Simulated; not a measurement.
# Au2Sm2, PBE: a self-consistent calculation at fixed positions

Program: an electronic-structure code (development build), plane waves with its own PAW datasets. The cell matches entry 1510300 of the Crystallography Open Database, at 1.030 times its volume per atom.

## Input

Lengths are in Å, energies in eV and positions fractional. Keys for the starting density, mixing and convergence are left out.

```yaml
crystal:
  lattice:
    - [7.31248743, 0.0, 0.0]
    - [0.0, 3.65624371, 0.0]
    - [0.0, 0.0, 3.65624371]
  atoms:
    - { symbol: Au, position: [0.0, 0.0, 0.0] }
    - { symbol: Au, position: [0.5, 0.0, 0.0] }
    - { symbol: Sm, position: [0.25, 0.5, 0.5], spin: 5.0 }
    - { symbol: Sm, position: [0.75, 0.5, 0.5], spin: 5.0 }
kpoints:
  mp_grid: { grid: [3, 5, 5], shift: [0.0, 0.0, 0.0] }
magnetization:
  spin_polarized: true
scf:
  occupations: { method: tetrahedron }
hamiltonian:
  pseudopotentials: { kind: paw }
  xc: pbe
basis:
  ecutwfc: 420
```

## Result

- Free energy: -42790.7621 eV per cell, -10697.6905 eV per atom (its zero depends on the PAW datasets)
- Valence electrons: 70
- k-points at the start of the run: 38 (the crystal's symmetry wasn't imposed)
- Spin: collinear
- Total spin moment of the cell: about 12.0 μB

Electrons near each atom are the smooth valence density's integral over a sphere (radii in Å: Au 1.40, Sm 1.40). The spheres may overlap, only waves up to 11 Å⁻¹ are summed, and the values aren't ionic charges. The spin moments are the program's own, from other spheres that don't overlap.

| Atom | Electrons | Spin moment, μB |
|---|---|---|
| Au 1 | 17.87 | 0.05 |
| Au 2 | 17.87 | 0.05 |
| Sm 3 | 13.78 | 5.68 |
| Sm 4 | 13.78 | 5.68 |

Long-wave Fourier components of the smooth valence density, as its integral over the cell times exp(-iG·r), in electrons:

| h k l | d, Å | Re | Im |
|---|---|---|---|
| 2 0 0 | 3.656 | 6.67 | 0.00 |
| 0 0 1 | 3.656 | 6.67 | 0.00 |
| 0 1 0 | 3.656 | 6.67 | 0.00 |
| 2 0 1 | 2.585 | 35.1 | 0.00 |
| 2 0 -1 | 2.585 | 35.1 | 0.00 |
| 2 1 0 | 2.585 | 35.1 | 0.00 |
| 2 -1 0 | 2.585 | 35.1 | 0.00 |
| 0 1 1 | 2.585 | 35.1 | 0.00 |
| 0 1 -1 | 2.585 | 35.1 | 0.00 |
| 2 1 1 | 2.111 | 3.76 | 0.00 |
| 2 1 -1 | 2.111 | 3.76 | 0.00 |
| 2 -1 1 | 2.111 | 3.76 | 0.00 |
| 2 -1 -1 | 2.111 | 3.76 | 0.00 |
| 4 0 0 | 1.828 | 20.6 | 0.00 |

This state isn't known to be the ground state. An open f shell has many self-consistent states, and a run often ends in a higher one.
